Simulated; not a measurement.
# In2Ni2F8, r2SCAN: a self-consistent calculation at fixed positions

Program: an electronic-structure code (development build), plane waves with its own PAW datasets. The cell is a known structure type with other elements put in, then strained and with its atoms displaced. It was generated, and needn't be a real material.

## Input

Lengths are in Å, energies in eV and positions fractional. Keys for the starting density, mixing and convergence are left out.

```yaml
crystal:
  lattice:
    - [4.070762, -0.024707, 0.024117]
    - [2.078426, -7.107202, -0.027712]
    - [-0.033678, -0.031877, -5.703098]
  atoms:
    - { symbol: In, position: [0.127429, 0.709276, 0.238816] }
    - { symbol: In, position: [0.855683, 0.292822, 0.750541] }
    - { symbol: Ni, position: [0.413655, 0.175901, 0.271578] }
    - { symbol: Ni, position: [0.579061, 0.824061, 0.772777] }
    - { symbol: F, position: [0.308973, 0.398984, 0.484168] }
    - { symbol: F, position: [0.70877, 0.603672, 0.985281] }
    - { symbol: F, position: [0.336181, 0.330104, 0.009295] }
    - { symbol: F, position: [0.66436, 0.665518, 0.50815] }
    - { symbol: F, position: [0.520743, 0.946078, 0.088511] }
    - { symbol: F, position: [0.476823, 0.049218, 0.595045] }
    - { symbol: F, position: [0.928584, 0.159806, 0.284672] }
    - { symbol: F, position: [0.075664, 0.838145, 0.776587] }
kpoints:
  mp_grid: { grid: [5, 3, 3], shift: [0.0, 0.5, 0.5] }
magnetization:
  spin_polarized: false
scf:
  occupations: { method: fermi_dirac, width: 0.0733 }
  lower_state_search: "off"
hamiltonian:
  pseudopotentials: { kind: paw }
  xc: r2scan
basis:
  ecutwfc: 500
```

## Result

- Free energy: -29391.4018 eV per cell, -2449.2835 eV per atom (its zero depends on the PAW datasets)
- Energy extrapolated to zero smearing: -29391.3189 eV per cell
- Valence electrons: 118
- k-points at the start of the run: 23
- Spin: not polarised

Electrons near each atom are the smooth valence density's integral over a sphere (radii in Å: In 1.40, Ni 1.38, F 0.96). The spheres may overlap, only waves up to 11 Å⁻¹ are summed, and the values aren't ionic charges.

| Atom | Electrons |
|---|---|
| In 1 | 11.02 |
| In 2 | 11.03 |
| Ni 3 | 17.84 |
| Ni 4 | 17.91 |
| F 5 | 6.68 |
| F 6 | 6.69 |
| F 7 | 6.71 |
| F 8 | 6.69 |
| F 9 | 6.71 |
| F 10 | 6.72 |
| F 11 | 6.69 |
| F 12 | 6.69 |

Long-wave Fourier components of the smooth valence density, as its integral over the cell times exp(-iG·r), in electrons:

| h k l | d, Å | Re | Im |
|---|---|---|---|
| 0 1 0 | 7.094 | 11.6 | 0.27 |
| 0 0 1 | 5.702 | 0.70 | 0.21 |
| 0 1 1 | 4.469 | -18.3 | 6.56 |
| 0 1 -1 | 4.420 | 18.3 | 6.30 |
| 1 1 0 | 3.925 | -26.1 | -0.27 |
| 1 0 0 | 3.900 | -25.0 | 0.02 |
| 0 2 0 | 3.547 | -30.3 | 0.18 |
| 1 1 -1 | 3.246 | -23.8 | -3.93 |
| 1 0 -1 | 3.241 | 21.7 | 3.90 |
| 1 1 1 | 3.221 | 22.0 | -2.28 |
| 1 0 1 | 3.197 | -20.7 | 1.87 |
| 1 2 0 | 3.104 | -0.52 | -1.24 |
| 1 -1 0 | 3.067 | -0.87 | -1.33 |
| 0 2 1 | 3.027 | -34.5 | 9.35 |

This state isn't known to be the ground state.
